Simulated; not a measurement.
# W2Cl8Se2, a composed functional: a self-consistent calculation at fixed positions

Program: an electronic-structure code (development build), plane waves with its own PAW datasets. The cell is a known structure type with other elements put in, at an estimated volume. It was generated, and needn't be a real material.

## Input

Lengths are in Å, energies in eV and positions fractional. Keys for the starting density, mixing and convergence are left out.

```yaml
crystal:
  lattice:
    - [8.474232, 0.0, 0.0]
    - [-2.259297, 5.812782, 0.0]
    - [-1.750505, -0.14469, 6.866001]
  atoms:
    - { symbol: W, position: [0.7827, 0.1353, 0.2467] }
    - { symbol: W, position: [0.2173, 0.8647, 0.7533] }
    - { symbol: Cl, position: [0.5299, 0.0807, 0.2646] }
    - { symbol: Cl, position: [0.4701, 0.9193, 0.7354] }
    - { symbol: Cl, position: [0.0823, 0.1162, 0.3475] }
    - { symbol: Cl, position: [0.9177, 0.8838, 0.6525] }
    - { symbol: Se, position: [0.7067, 0.3079, 0.9685] }
    - { symbol: Se, position: [0.2933, 0.6921, 0.0315] }
    - { symbol: Cl, position: [0.7135, 0.4502, 0.4478] }
    - { symbol: Cl, position: [0.2865, 0.5498, 0.5522] }
    - { symbol: Cl, position: [0.8963, 0.7507, 0.1564] }
    - { symbol: Cl, position: [0.1037, 0.2493, 0.8436] }
kpoints:
  mp_grid: { grid: [3, 3, 3], shift: [0.0, 0.5, 0.5] }
magnetization:
  spin_polarized: false
scf:
  occupations: { method: fermi_dirac }
  lower_state_search: "off"
hamiltonian:
  pseudopotentials: { kind: paw }
  xc: { exchange: r2scan, correlation: pbe }
basis:
  ecutwfc: 500
```

## Result

- Free energy: -40410.9965 eV per cell, -3367.5830 eV per atom (its zero depends on the PAW datasets)
- Energy extrapolated to zero smearing: -40410.8873 eV per cell
- Valence electrons: 116
- k-points at the start of the run: 14
- Spin: not polarised

Electrons near each atom are the smooth valence density's integral over a sphere (radii in Å: W 1.40, Cl 1.28, Se 1.40). The spheres may overlap, only waves up to 11 Å⁻¹ are summed, and the values aren't ionic charges.

| Atom | Electrons |
|---|---|
| W 1 | 12.44 |
| W 2 | 12.44 |
| Cl 3 | 6.48 |
| Cl 4 | 6.48 |
| Cl 5 | 6.21 |
| Cl 6 | 6.21 |
| Se 7 | 15.07 |
| Se 8 | 15.07 |
| Cl 9 | 6.16 |
| Cl 10 | 6.16 |
| Cl 11 | 6.13 |
| Cl 12 | 6.13 |

Long-wave Fourier components of the smooth valence density, as the integral over the cell of the density times exp(-iG·r), in electrons:

| h k l | d, Å | Re | Im |
|---|---|---|---|
| 1 0 0 | 7.671 | 2.95 | 0.00 |
| 0 0 1 | 6.866 | 16.4 | 0.00 |
| 1 0 -1 | 5.856 | -28.2 | 0.00 |
| 0 1 0 | 5.811 | 12.3 | 0.00 |
| 1 -1 0 | 5.717 | -29.7 | 0.00 |
| 1 -1 -1 | 4.777 | -29.7 | 0.00 |
| 1 0 1 | 4.600 | 17.0 | 0.00 |
| 0 1 -1 | 4.483 | 8.58 | 0.00 |
| 0 1 1 | 4.391 | -17.4 | 0.00 |
| 1 -1 1 | 4.089 | -13.8 | 0.00 |
| 1 1 0 | 3.997 | 36.3 | 0.00 |
| 2 -1 0 | 3.905 | 39.6 | 0.00 |
| 2 0 0 | 3.836 | -30.5 | 0.00 |
| 2 -1 -1 | 3.787 | 16.6 | 0.00 |

This state isn't known to be the ground state.
